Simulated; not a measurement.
# Sb4As2Sm2, r2SCAN: a self-consistent calculation at fixed positions

Program: an electronic-structure code (development build), plane waves with its own PAW datasets. The cell is a known structure type with other elements put in, then strained and with its atoms displaced. It was generated, and needn't be a real material.

## Input

Lengths are in Å, energies in eV and positions fractional. Keys for the starting density, mixing and convergence are left out.

```yaml
crystal:
  lattice:
    - [4.5047, 0.016622, -0.009547]
    - [0.016622, 4.499944, -0.025087]
    - [-0.023455, -0.061636, 11.115297]
  atoms:
    - { symbol: Sb, position: [0.721068, 0.19134, 0.98298] }
    - { symbol: Sb, position: [0.151193, 0.759236, 0.025792] }
    - { symbol: As, position: [0.751504, 0.235974, 0.48921] }
    - { symbol: As, position: [0.266165, 0.784937, 0.474014] }
    - { symbol: Sb, position: [0.324082, 0.147241, 0.669074] }
    - { symbol: Sb, position: [0.844606, 0.744671, 0.322294] }
    - { symbol: Sm, position: [0.250636, 0.264136, 0.245368] }
    - { symbol: Sm, position: [0.833664, 0.781017, 0.765783] }
kpoints:
  mp_grid: { grid: [4, 4, 2], shift: [0.0, 0.5, 0.5] }
magnetization:
  spin_polarized: false
scf:
  occupations: { method: fermi_dirac, width: 0.1176 }
  lower_state_search: standard
hamiltonian:
  pseudopotentials: { kind: paw }
  xc: r2scan
basis:
  ecutwfc: 500
```

## Result

- Free energy: -52233.9334 eV per cell, -6529.2417 eV per atom (its zero depends on the PAW datasets)
- Energy extrapolated to zero smearing: -52233.7275 eV per cell
- Valence electrons: 122
- k-points at the start of the run: 16
- Spin: not polarised

Electrons near each atom are the smooth valence density's integral over a sphere (radii in Å: Sb 1.40, As 1.40, Sm 1.40). The spheres may overlap, only waves up to 11 Å⁻¹ are summed, and the values aren't ionic charges.

| Atom | Electrons |
|---|---|
| Sb 1 | 13.09 |
| Sb 2 | 13.11 |
| As 3 | 13.82 |
| As 4 | 14.01 |
| Sb 5 | 13.20 |
| Sb 6 | 13.23 |
| Sm 7 | 13.69 |
| Sm 8 | 13.71 |

Long-wave Fourier components of the smooth valence density, as its integral over the cell times exp(-iG·r), in electrons:

| h k l | d, Å | Re | Im |
|---|---|---|---|
| 0 0 1 | 11.115 | -11.7 | -4.53 |
| 0 0 2 | 5.557 | 9.71 | 5.67 |
| 1 0 0 | 4.505 | 10.6 | -0.42 |
| 0 1 0 | 4.500 | 16.5 | 2.60 |
| 0 1 -1 | 4.187 | -1.59 | -7.99 |
| 1 0 -1 | 4.181 | 13.3 | 8.68 |
| 1 0 1 | 4.169 | -1.80 | -2.19 |
| 0 1 1 | 4.155 | -2.14 | 10.5 |
| 0 0 3 | 3.705 | 14.5 | -7.12 |
| 0 1 -2 | 3.516 | 17.2 | 1.48 |
| 1 0 -2 | 3.506 | 15.8 | -3.14 |
| 1 0 2 | 3.492 | -22.2 | 10.1 |
| 0 1 2 | 3.478 | -10.7 | -5.37 |
| 1 1 0 | 3.195 | 3.15 | 17.6 |

This state isn't known to be the ground state.
